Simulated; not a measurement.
# SrAuSi3, PBE: a self-consistent calculation at fixed positions

Program: an electronic-structure code (development build), plane waves with its own PAW datasets. The cell is a known structure type with other elements put in, then strained and with its atoms displaced. It was generated, and needn't be a real material.

## Input

Lengths are in Å, energies in eV and positions fractional. Keys for the starting density, mixing and convergence are left out.

```yaml
crystal:
  lattice:
    - [-0.01387, 4.425603, -0.000928]
    - [4.36136, -0.01387, 0.029593]
    - [2.140848, 2.206898, -4.843194]
  atoms:
    - { symbol: Sr, position: [0.013248, 0.002188, 0.006205] }
    - { symbol: Au, position: [0.384109, 0.359285, 0.250333] }
    - { symbol: Si, position: [0.588402, 0.603993, 0.819183] }
    - { symbol: Si, position: [0.212108, 0.773809, 0.494564] }
    - { symbol: Si, position: [0.711834, 0.249165, 0.506717] }
kpoints:
  mp_grid: { grid: [5, 5, 4], shift: [0.5, 0.0, 0.0] }
magnetization:
  spin_polarized: false
scf:
  occupations: { method: fermi_dirac }
  lower_state_search: "off"
hamiltonian:
  pseudopotentials: { kind: paw }
  xc: pbe
basis:
  ecutwfc: 420
```

## Result

- Free energy: -18601.3901 eV per cell, -3720.2780 eV per atom (its zero depends on the PAW datasets)
- Energy extrapolated to zero smearing: -18601.3664 eV per cell
- Valence electrons: 41
- k-points at the start of the run: 51
- Spin: not polarised

Electrons near each atom are the smooth valence density's integral over a sphere (radii in Å: Sr 1.40, Au 1.40, Si 1.40). The spheres may overlap, only waves up to 11 Å⁻¹ are summed, and the values aren't ionic charges.

| Atom | Electrons |
|---|---|
| Sr 1 | 8.14 |
| Au 2 | 18.42 |
| Si 3 | 3.87 |
| Si 4 | 3.40 |
| Si 5 | 3.36 |

Long-wave Fourier components of the smooth valence density, as its integral over the cell times exp(-iG·r), in electrons:

| h k l | d, Å | Re | Im |
|---|---|---|---|
| 0 0 1 | 4.857 | 3.20 | -13.5 |
| 1 0 1 | 4.028 | -5.17 | 8.80 |
| 1 0 0 | 4.027 | -6.21 | -9.00 |
| 0 1 0 | 3.999 | -4.17 | -9.92 |
| 0 1 1 | 3.958 | -6.76 | 7.77 |
| 1 -1 0 | 3.116 | 15.6 | -2.87 |
| 1 1 1 | 3.096 | 15.5 | -0.67 |
| 1 -1 1 | 2.635 | 3.72 | -9.51 |
| 1 1 0 | 2.622 | 4.94 | 9.44 |
| 0 1 -1 | 2.617 | 11.7 | -5.71 |
| 1 0 2 | 2.614 | 11.6 | 5.52 |
| 1 0 -1 | 2.613 | 10.7 | -7.10 |
| 1 -1 -1 | 2.611 | 6.93 | 9.77 |
| 1 1 2 | 2.600 | 5.67 | -10.0 |

This state isn't known to be the ground state.
